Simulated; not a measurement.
# S2P2O8, a composed functional: a self-consistent calculation at fixed positions

Program: an electronic-structure code (development build), plane waves with its own PAW datasets. The cell is a known structure type with other elements put in, at an estimated volume. It was generated, and needn't be a real material.

## Input

Lengths are in Å, energies in eV and positions fractional. Keys for the starting density, mixing and convergence are left out.

```yaml
crystal:
  lattice:
    - [-3.399345, 3.399345, 2.971832]
    - [3.399345, -3.399345, 2.971832]
    - [3.399345, 3.399345, -2.971832]
  atoms:
    - { symbol: S, position: [0.875, 0.125, 0.75] }
    - { symbol: S, position: [0.125, 0.875, 0.25] }
    - { symbol: P, position: [0.625, 0.375, 0.25] }
    - { symbol: P, position: [0.375, 0.625, 0.75] }
    - { symbol: O, position: [0.2911, 0.2158, 0.0753] }
    - { symbol: O, position: [0.2158, 0.6405, 0.9247] }
    - { symbol: O, position: [0.6405, 0.2158, 0.4247] }
    - { symbol: O, position: [0.2158, 0.2911, 0.5753] }
    - { symbol: O, position: [0.7089, 0.7842, 0.9247] }
    - { symbol: O, position: [0.7842, 0.7089, 0.4247] }
    - { symbol: O, position: [0.3595, 0.7842, 0.5753] }
    - { symbol: O, position: [0.7842, 0.3595, 0.0753] }
kpoints:
  mp_grid: { grid: [4, 4, 4], shift: [0.5, 0.5, 0.5] }
magnetization:
  spin_polarized: false
scf:
  occupations: { method: fermi_dirac }
  lower_state_search: "off"
hamiltonian:
  pseudopotentials: { kind: paw }
  xc: { exchange: r2scan, correlation: pbesol }
basis:
  ecutwfc: 500
```

## Result

- Free energy: -7886.1900 eV per cell, -657.1825 eV per atom (its zero depends on the PAW datasets)
- Energy extrapolated to zero smearing: -7886.0781 eV per cell
- Valence electrons: 70
- k-points at the start of the run: 11
- Spin: not polarised

Electrons near each atom are the smooth valence density's integral over a sphere (radii in Å: S 1.32, P 1.39, O 0.95). The spheres may overlap, only waves up to 11 Å⁻¹ are summed, and the values aren't ionic charges.

| Atom | Electrons |
|---|---|
| S 1 | 4.55 |
| S 2 | 4.55 |
| P 3 | 10.13 |
| P 4 | 10.13 |
| O 5 | 5.86 |
| O 6 | 5.86 |
| O 7 | 5.86 |
| O 8 | 5.86 |
| O 9 | 5.86 |
| O 10 | 5.86 |
| O 11 | 5.86 |
| O 12 | 5.86 |

Long-wave Fourier components of the smooth valence density, as its integral over the cell times exp(-iG·r), in electrons:

| h k l | d, Å | Re | Im |
|---|---|---|---|
| 0 1 0 | 4.475 | -3.57 | 0.00 |
| 0 1 -1 | 4.475 | 3.57 | 0.00 |
| 1 0 0 | 4.475 | -3.57 | 0.00 |
| 1 0 -1 | 4.475 | -3.57 | 0.00 |
| 1 -1 1 | 3.399 | -17.1 | 0.00 |
| 1 -1 -1 | 3.399 | 17.1 | 0.00 |
| 0 1 1 | 2.707 | -8.56 | 0.00 |
| 0 1 -2 | 2.707 | 8.56 | 0.00 |
| 1 0 1 | 2.707 | 8.56 | 0.00 |
| 1 0 -2 | 2.707 | 8.56 | 0.00 |
| 1 -2 0 | 2.707 | 8.56 | 0.00 |
| 1 -2 1 | 2.707 | 8.56 | 0.00 |
| 2 -1 0 | 2.707 | 8.56 | 0.00 |
| 2 -1 -1 | 2.707 | -8.56 | 0.00 |

This state isn't known to be the ground state.
